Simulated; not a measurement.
# Cs2Y2Cd2Se6, LDA: a self-consistent calculation at fixed positions

Program: an electronic-structure code (development build), plane waves with its own PAW datasets. The cell is a known structure type with other elements put in, at an estimated volume, with no exact symmetry. It was generated, and needn't be a real material.

## Input

Lengths are in Å, energies in eV and positions fractional. Keys for the starting density, mixing and convergence are left out.

```yaml
crystal:
  lattice:
    - [4.10044854, -0.02669277, 0.01375649]
    - [2.10003491, -7.76189268, 0.00804804]
    - [-0.03590911, 0.00163642, -10.74467059]
  atoms:
    - { symbol: Cs, position: [0.769598, 0.525683, 0.767606] }
    - { symbol: Cs, position: [0.241, 0.47792, 0.258763] }
    - { symbol: "Y", position: [0.967342, 0.982232, 0.99529] }
    - { symbol: "Y", position: [0.015915, 0.989718, 0.473718] }
    - { symbol: Cd, position: [0.524673, 0.088983, 0.769451] }
    - { symbol: Cd, position: [0.53832, 0.882083, 0.241789] }
    - { symbol: Se, position: [0.422579, 0.236831, 0.952243] }
    - { symbol: Se, position: [0.562717, 0.765529, 0.454533] }
    - { symbol: Se, position: [0.657595, 0.727554, 0.059963] }
    - { symbol: Se, position: [0.355458, 0.238232, 0.552662] }
    - { symbol: Se, position: [0.027338, 0.860771, 0.752896] }
    - { symbol: Se, position: [0.954639, 0.118496, 0.23643] }
kpoints:
  mp_grid: { grid: [5, 3, 2], shift: [0.5, 0.5, 0.0] }
magnetization:
  spin_polarized: false
scf:
  occupations: { method: fermi_dirac, width: 0.0711 }
  lower_state_search: "off"
hamiltonian:
  pseudopotentials: { kind: paw }
  xc: lda
basis:
  ecutwfc: 420
```

## Result

- Free energy: -67050.7444 eV per cell, -5587.5620 eV per atom (its zero depends on the PAW datasets)
- Energy extrapolated to zero smearing: -67050.7444 eV per cell
- Valence electrons: 176
- k-points at the start of the run: 16
- Spin: not polarised

Electrons near each atom are the smooth valence density's integral over a sphere (radii in Å: Cs 1.40, Y 1.40, Cd 1.40, Se 1.40). The spheres may overlap, only waves up to 11 Å⁻¹ are summed, and the values aren't ionic charges.

| Atom | Electrons |
|---|---|
| Cs 1 | 6.70 |
| Cs 2 | 6.69 |
| Y 3 | 8.95 |
| Y 4 | 8.98 |
| Cd 5 | 19.13 |
| Cd 6 | 19.09 |
| Se 7 | 15.26 |
| Se 8 | 15.23 |
| Se 9 | 15.23 |
| Se 10 | 15.03 |
| Se 11 | 15.20 |
| Se 12 | 15.14 |

Long-wave Fourier components of the smooth valence density, as its integral over the cell times exp(-iG·r), in electrons:

| h k l | d, Å | Re | Im |
|---|---|---|---|
| 0 0 1 | 10.745 | 5.18 | -1.88 |
| 0 1 0 | 7.748 | 56.2 | 5.69 |
| 0 1 -1 | 6.285 | -16.8 | -1.60 |
| 0 1 1 | 6.284 | 17.3 | -0.67 |
| 0 0 2 | 5.372 | -13.0 | 3.00 |
| 0 1 -2 | 4.415 | -19.9 | -7.37 |
| 0 1 2 | 4.414 | -15.5 | 0.49 |
| 1 1 0 | 3.977 | -26.4 | 5.50 |
| 1 0 0 | 3.951 | -29.4 | 7.77 |
| 0 2 0 | 3.874 | -20.7 | -1.49 |
| 1 1 -1 | 3.737 | 32.9 | 9.69 |
| 1 1 1 | 3.721 | -34.8 | 7.28 |
| 1 0 -1 | 3.716 | -8.13 | 12.6 |
| 1 0 1 | 3.701 | 8.34 | 11.8 |

This state isn't known to be the ground state.
